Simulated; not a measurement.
# Na4Br8Cr2, a composed functional: a self-consistent calculation at fixed positions

Program: an electronic-structure code (development build), plane waves with its own PAW datasets. The cell is a known structure type with other elements put in, at an estimated volume. It was generated, and needn't be a real material.

## Input

Lengths are in Å, energies in eV and positions fractional. Keys for the starting density, mixing and convergence are left out.

```yaml
crystal:
  lattice:
    - [4.156201, 0.0, 0.0]
    - [0.0, 12.224338, 0.0]
    - [-0.315794, 0.0, 7.335721]
  atoms:
    - { symbol: Na, position: [0.5153, 0.179, 0.4035] }
    - { symbol: Na, position: [0.4847, 0.679, 0.0965] }
    - { symbol: Na, position: [0.4847, 0.821, 0.5965] }
    - { symbol: Na, position: [0.5153, 0.321, 0.9035] }
    - { symbol: Br, position: [0.0064, 0.1963, 0.121] }
    - { symbol: Br, position: [0.9936, 0.6963, 0.379] }
    - { symbol: Br, position: [0.9936, 0.8037, 0.879] }
    - { symbol: Br, position: [0.0064, 0.3037, 0.621] }
    - { symbol: Cr, position: [0.0, 0.0, 0.0] }
    - { symbol: Cr, position: [0.0, 0.5, 0.5] }
    - { symbol: Br, position: [0.4433, 0.9528, 0.2479] }
    - { symbol: Br, position: [0.5567, 0.4528, 0.2521] }
    - { symbol: Br, position: [0.5567, 0.0472, 0.7521] }
    - { symbol: Br, position: [0.4433, 0.5472, 0.7479] }
kpoints:
  mp_grid: { grid: [4, 2, 3], shift: [0.0, 0.5, 0.0] }
magnetization:
  spin_polarized: false
scf:
  occupations: { method: fermi_dirac, width: 0.0521 }
  lower_state_search: "off"
hamiltonian:
  pseudopotentials: { kind: paw }
  xc: { exchange: rpw86, correlation: pbe }
basis:
  ecutwfc: 420
```

## Result

- Free energy: -35337.2334 eV per cell, -2524.0881 eV per atom (its zero depends on the PAW datasets)
- Energy extrapolated to zero smearing: -35337.0686 eV per cell
- Valence electrons: 120
- k-points at the start of the run: 7
- Spin: not polarised

Electrons near each atom are the smooth valence density's integral over a sphere (radii in Å: Na 1.40, Br 1.40, Cr 1.40). The spheres may overlap, only waves up to 11 Å⁻¹ are summed, and the values aren't ionic charges.

| Atom | Electrons |
|---|---|
| Na 1 | 8.22 |
| Na 2 | 8.22 |
| Na 3 | 8.22 |
| Na 4 | 8.22 |
| Br 5 | 6.12 |
| Br 6 | 6.12 |
| Br 7 | 6.12 |
| Br 8 | 6.12 |
| Cr 9 | 12.93 |
| Cr 10 | 12.93 |
| Br 11 | 6.07 |
| Br 12 | 6.07 |
| Br 13 | 6.07 |
| Br 14 | 6.07 |

Long-wave Fourier components of the smooth valence density, as its integral over the cell times exp(-iG·r), in electrons:

| h k l | d, Å | Re | Im |
|---|---|---|---|
| 0 1 1 | 6.290 | 19.3 | 0.00 |
| 0 1 -1 | 6.290 | 19.3 | 0.00 |
| 0 2 0 | 6.112 | 5.58 | 0.00 |
| 0 2 1 | 4.696 | -11.1 | 0.00 |
| 0 2 -1 | 4.696 | 11.1 | 0.00 |
| 1 0 0 | 4.152 | -6.25 | 0.00 |
| 1 1 0 | 3.932 | 3.62 | 0.00 |
| 1 -1 0 | 3.932 | -3.62 | 0.00 |
| 0 0 2 | 3.668 | 15.9 | 0.00 |
| 0 3 1 | 3.562 | 33.9 | 0.00 |
| 0 3 -1 | 3.562 | 33.9 | 0.00 |
| 1 1 -1 | 3.526 | 38.3 | 0.00 |
| 1 -1 -1 | 3.526 | 38.3 | 0.00 |
| 0 1 2 | 3.513 | 9.91 | 0.00 |

This state isn't known to be the ground state.
